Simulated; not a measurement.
# Rb2O6RhNa, a composed functional: a self-consistent calculation at fixed positions

Program: an electronic-structure code (development build), plane waves with its own PAW datasets. The cell is a known structure type with other elements put in, at an estimated volume. It was generated, and needn't be a real material.

## Input

Lengths are in Å, energies in eV and positions fractional. Keys for the starting density, mixing and convergence are left out.

```yaml
crystal:
  lattice:
    - [0.0, 4.221305, 4.221305]
    - [4.221305, 0.0, 4.221305]
    - [4.221305, 4.221305, 0.0]
  atoms:
    - { symbol: Rb, position: [0.25, 0.25, 0.25] }
    - { symbol: Rb, position: [0.75, 0.75, 0.75] }
    - { symbol: O, position: [0.762, 0.238, 0.238] }
    - { symbol: O, position: [0.238, 0.762, 0.238] }
    - { symbol: O, position: [0.238, 0.762, 0.762] }
    - { symbol: O, position: [0.762, 0.238, 0.762] }
    - { symbol: O, position: [0.238, 0.238, 0.762] }
    - { symbol: O, position: [0.762, 0.762, 0.238] }
    - { symbol: Rh, position: [0.0, 0.0, 0.0] }
    - { symbol: Na, position: [0.5, 0.5, 0.5] }
kpoints:
  mp_grid: { grid: [4, 4, 4], shift: [0.0, 0.0, 0.0] }
magnetization:
  spin_polarized: false
scf:
  occupations: { method: gaussian, width: 0.0118 }
  lower_state_search: "off"
hamiltonian:
  pseudopotentials: { kind: paw }
  xc:
    exchange: { pbe: { weight: 1.0, kappa: 1.199, mu: 0.2524 } }
    correlation: lda
basis:
  ecutwfc: 420
```

## Result

- Free energy: -18122.8821 eV per cell, -1812.2882 eV per atom (its zero depends on the PAW datasets)
- Energy extrapolated to zero smearing: -18122.8805 eV per cell
- Valence electrons: 80
- k-points at the start of the run: 8
- Spin: not polarised

Electrons near each atom are the smooth valence density's integral over a sphere (radii in Å: Rb 1.40, O 0.95, Rh 1.40, Na 1.40). The spheres may overlap, only waves up to 11 Å⁻¹ are summed, and the values aren't ionic charges.

| Atom | Electrons |
|---|---|
| Rb 1 | 7.51 |
| Rb 2 | 7.51 |
| O 3 | 5.50 |
| O 4 | 5.50 |
| O 5 | 5.50 |
| O 6 | 5.50 |
| O 7 | 5.50 |
| O 8 | 5.50 |
| Rh 9 | 16.48 |
| Na 10 | 8.69 |

Long-wave Fourier components of the smooth valence density, as its integral over the cell times exp(-iG·r), in electrons:

| h k l | d, Å | Re | Im |
|---|---|---|---|
| 0 0 1 | 4.874 | 8.30 | 0.00 |
| 0 1 0 | 4.874 | 8.30 | 0.00 |
| 1 0 0 | 4.874 | 8.30 | 0.00 |
| 1 1 1 | 4.874 | 8.30 | 0.00 |
| 0 1 1 | 4.221 | 19.2 | 0.00 |
| 1 0 1 | 4.221 | 19.2 | 0.00 |
| 1 1 0 | 4.221 | 19.2 | 0.00 |
| 0 1 -1 | 2.985 | 16.6 | 0.00 |
| 1 0 -1 | 2.985 | 16.6 | 0.00 |
| 1 1 2 | 2.985 | 16.6 | 0.00 |
| 1 2 1 | 2.985 | 16.6 | 0.00 |
| 1 -1 0 | 2.985 | 16.6 | 0.00 |
| 2 1 1 | 2.985 | 16.6 | 0.00 |
| 0 1 2 | 2.546 | 2.16 | 0.00 |

This state isn't known to be the ground state.
